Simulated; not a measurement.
# SnMnCo2, r2SCAN: a self-consistent calculation at fixed positions

Program: an electronic-structure code (development build), plane waves with its own PAW datasets. The cell matches entry 1525316 of the Crystallography Open Database, at 1.003 times its volume per atom.

## Input

Lengths are in Å, energies in eV and positions fractional. Keys for the starting density, mixing and convergence are left out.

```yaml
crystal:
  lattice:
    - [0.0, 3.008437, 3.008437]
    - [3.008437, 0.0, 3.008437]
    - [3.008437, 3.008437, 0.0]
  atoms:
    - { symbol: Sn, position: [0.5, 0.5, 0.5] }
    - { symbol: Mn, position: [0.0, 0.0, 0.0] }
    - { symbol: Co, position: [0.25, 0.25, 0.25] }
    - { symbol: Co, position: [0.75, 0.75, 0.75] }
kpoints:
  mp_grid: { grid: [5, 5, 5], shift: [0.0, 0.0, 0.0] }
magnetization:
  spin_polarized: false
scf:
  occupations: { method: gaussian, width: 0.0358 }
  lower_state_search: "off"
hamiltonian:
  pseudopotentials: { kind: paw }
  xc: r2scan
basis:
  ecutwfc: 500
```

## Result

- Free energy: -20202.8944 eV per cell, -5050.7236 eV per atom (its zero depends on the PAW datasets)
- Energy extrapolated to zero smearing: -20202.8885 eV per cell
- Valence electrons: 63
- k-points at the start of the run: 10
- Spin: not polarised

Electrons near each atom are the smooth valence density's integral over a sphere (radii in Å: Sn 1.40, Mn 1.40, Co 1.39). The spheres may overlap, only waves up to 11 Å⁻¹ are summed, and the values aren't ionic charges.

| Atom | Electrons |
|---|---|
| Sn 1 | 12.62 |
| Mn 2 | 14.59 |
| Co 3 | 16.84 |
| Co 4 | 16.84 |

Long-wave Fourier components of the smooth valence density, as its integral over the cell times exp(-iG·r), in electrons:

| h k l | d, Å | Re | Im |
|---|---|---|---|
| 0 0 1 | 3.474 | 2.15 | 0.00 |
| 0 1 0 | 3.474 | 2.15 | 0.00 |
| 1 0 0 | 3.474 | 2.15 | 0.00 |
| 1 1 1 | 3.474 | 2.15 | 0.00 |
| 0 1 1 | 3.008 | -6.74 | 0.00 |
| 1 0 1 | 3.008 | -6.74 | 0.00 |
| 1 1 0 | 3.008 | -6.74 | 0.00 |
| 0 1 -1 | 2.127 | 33.7 | 0.00 |
| 1 0 -1 | 2.127 | 33.7 | 0.00 |
| 1 1 2 | 2.127 | 33.7 | 0.00 |
| 1 -1 0 | 2.127 | 33.7 | 0.00 |
| 1 2 1 | 2.127 | 33.7 | 0.00 |
| 2 1 1 | 2.127 | 33.7 | 0.00 |
| 0 1 2 | 1.814 | 2.14 | 0.00 |

This state isn't known to be the ground state.
